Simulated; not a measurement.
# Ni4Nb4P8, PBE: a self-consistent calculation at fixed positions

Program: an electronic-structure code (development build), plane waves with its own PAW datasets. The cell is strained, with displaced atoms. It was generated, and needn't be a real material.

## Input

Lengths are in Å, energies in eV and positions fractional. Keys for the starting density, mixing and convergence are left out.

```yaml
crystal:
  lattice:
    - [5.455326, -0.010279, -0.032895]
    - [-0.006355, 3.426218, 0.047622]
    - [-0.073882, 0.172993, 12.356599]
  atoms:
    - { symbol: Ni, position: [0.050715, 0.252873, 0.402918] }
    - { symbol: Ni, position: [0.488858, 0.746563, 0.917581] }
    - { symbol: Ni, position: [0.53904, 0.223867, 0.074817] }
    - { symbol: Ni, position: [0.978194, 0.750799, 0.586441] }
    - { symbol: Nb, position: [0.012999, 0.24848, 0.177889] }
    - { symbol: Nb, position: [0.47278, 0.741814, 0.665331] }
    - { symbol: Nb, position: [0.513708, 0.230649, 0.321361] }
    - { symbol: Nb, position: [0.971546, 0.754339, 0.830342] }
    - { symbol: P, position: [0.191552, 0.252361, 0.964936] }
    - { symbol: P, position: [0.287327, 0.72211, 0.461106] }
    - { symbol: P, position: [0.700025, 0.230055, 0.533318] }
    - { symbol: P, position: [0.799221, 0.714607, 0.046295] }
    - { symbol: P, position: [0.129722, 0.252478, 0.690267] }
    - { symbol: P, position: [0.364767, 0.758935, 0.199819] }
    - { symbol: P, position: [0.643077, 0.27512, 0.802533] }
    - { symbol: P, position: [0.866044, 0.740367, 0.304333] }
kpoints:
  mp_grid: { grid: [4, 5, 2], shift: [0.5, 0.0, 0.5] }
magnetization:
  spin_polarized: false
scf:
  occupations: { method: fermi_dirac }
  lower_state_search: "off"
hamiltonian:
  pseudopotentials: { kind: paw }
  xc: pbe
basis:
  ecutwfc: 420
```

## Result

- Free energy: -47624.5767 eV per cell, -2976.5360 eV per atom (its zero depends on the PAW datasets)
- Energy extrapolated to zero smearing: -47624.4840 eV per cell
- Valence electrons: 164
- k-points at the start of the run: 20
- Spin: not polarised

Electrons near each atom are the smooth valence density's integral over a sphere (radii in Å: Ni 1.38, Nb 1.40, P 1.39). The spheres may overlap, only waves up to 11 Å⁻¹ are summed, and the values aren't ionic charges.

| Atom | Electrons |
|---|---|
| Ni 1 | 18.14 |
| Ni 2 | 17.94 |
| Ni 3 | 18.06 |
| Ni 4 | 18.06 |
| Nb 5 | 11.54 |
| Nb 6 | 11.44 |
| Nb 7 | 11.54 |
| Nb 8 | 11.44 |
| P 9 | 4.63 |
| P 10 | 4.79 |
| P 11 | 4.61 |
| P 12 | 4.85 |
| P 13 | 4.94 |
| P 14 | 4.95 |
| P 15 | 4.92 |
| P 16 | 5.01 |

Long-wave Fourier components of the smooth valence density, as its integral over the cell times exp(-iG·r), in electrons:

| h k l | d, Å | Re | Im |
|---|---|---|---|
| 0 0 1 | 12.352 | 0.87 | -1.59 |
| 0 0 2 | 6.176 | 8.86 | 1.08 |
| 1 0 0 | 5.455 | 0.24 | 0.24 |
| 1 0 -1 | 5.012 | -32.7 | 7.12 |
| 1 0 1 | 4.968 | -36.4 | 4.81 |
| 0 0 3 | 4.117 | 7.52 | 4.03 |
| 1 0 -2 | 4.113 | -10.7 | 0.42 |
| 1 0 2 | 4.065 | 1.58 | 0.71 |
| 0 1 0 | 3.425 | 1.62 | 0.17 |
| 0 1 1 | 3.325 | -43.9 | -3.11 |
| 1 0 -3 | 3.305 | -19.6 | -2.08 |
| 0 1 -1 | 3.277 | 46.6 | 1.24 |
| 1 0 3 | 3.268 | -21.8 | -2.71 |
| 0 0 4 | 3.088 | -33.2 | -4.03 |

This state isn't known to be the ground state.
